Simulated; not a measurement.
# Mg4Ni4Ge4, PBEsol: a self-consistent calculation at fixed positions

Program: an electronic-structure code (development build), plane waves with its own PAW datasets. The cell is disordered. It was generated, and needn't be a real material.

## Input

Lengths are in Å, energies in eV and positions fractional. Keys for the starting density, mixing and convergence are left out.

```yaml
crystal:
  lattice:
    - [6.048477, -0.23563, -0.720225]
    - [-0.311696, 5.425387, 0.707532]
    - [1.082734, 0.81698, 5.971414]
  atoms:
    - { symbol: Mg, position: [0.532252, 0.953337, 0.039184] }
    - { symbol: Mg, position: [0.429615, 0.025186, 0.488036] }
    - { symbol: Mg, position: [0.005858, 0.522777, 0.838312] }
    - { symbol: Mg, position: [0.010345, 0.030587, 0.666235] }
    - { symbol: Ni, position: [0.799894, 0.861083, 0.360845] }
    - { symbol: Ni, position: [0.728004, 0.359355, 0.578931] }
    - { symbol: Ni, position: [0.22971, 0.30839, 0.170719] }
    - { symbol: Ni, position: [0.419648, 0.581402, 0.396366] }
    - { symbol: Ge, position: [0.630798, 0.695275, 0.75718] }
    - { symbol: Ge, position: [0.723837, 0.320022, 0.1849] }
    - { symbol: Ge, position: [0.118233, 0.735321, 0.160146] }
    - { symbol: Ge, position: [0.344493, 0.295053, 0.778164] }
kpoints:
  mp_grid: { grid: [3, 4, 3], shift: [0.5, 0.5, 0.0] }
magnetization:
  spin_polarized: false
scf:
  occupations: { method: fermi_dirac, width: 0.0521 }
  lower_state_search: "off"
hamiltonian:
  pseudopotentials: { kind: paw }
  xc: pbesol
basis:
  ecutwfc: 420
```

## Result

- Free energy: -47880.6810 eV per cell, -3990.0567 eV per atom (its zero depends on the PAW datasets)
- Energy extrapolated to zero smearing: -47880.6512 eV per cell
- Valence electrons: 168
- k-points at the start of the run: 18
- Spin: not polarised

Electrons near each atom are the smooth valence density's integral over a sphere (radii in Å: Mg 1.40, Ni 1.38, Ge 1.40). The spheres may overlap, only waves up to 11 Å⁻¹ are summed, and the values aren't ionic charges.

| Atom | Electrons |
|---|---|
| Mg 1 | 9.30 |
| Mg 2 | 9.33 |
| Mg 3 | 9.32 |
| Mg 4 | 9.16 |
| Ni 5 | 17.64 |
| Ni 6 | 17.70 |
| Ni 7 | 17.53 |
| Ni 8 | 17.70 |
| Ge 9 | 13.13 |
| Ge 10 | 12.95 |
| Ge 11 | 12.93 |
| Ge 12 | 13.22 |

Long-wave Fourier components of the smooth valence density, as its integral over the cell times exp(-iG·r), in electrons:

| h k l | d, Å | Re | Im |
|---|---|---|---|
| 1 0 0 | 6.037 | -17.0 | 7.54 |
| 0 0 1 | 5.911 | -16.2 | -14.4 |
| 0 1 0 | 5.266 | -17.0 | -5.77 |
| 0 1 1 | 4.553 | 6.26 | -8.03 |
| 1 0 1 | 4.416 | 4.23 | -21.5 |
| 1 -1 0 | 4.246 | 15.3 | 1.40 |
| 1 0 -1 | 4.054 | 20.9 | -18.8 |
| 1 1 0 | 3.739 | -5.16 | 9.23 |
| 1 -1 -1 | 3.716 | -24.7 | -5.79 |
| 1 1 1 | 3.559 | -3.87 | -0.41 |
| 0 1 -1 | 3.511 | -8.71 | -1.20 |
| 1 -1 1 | 3.232 | -2.14 | 4.45 |
| 2 0 0 | 3.018 | -17.7 | 0.24 |
| 0 0 2 | 2.955 | -21.3 | -9.82 |

This state isn't known to be the ground state.
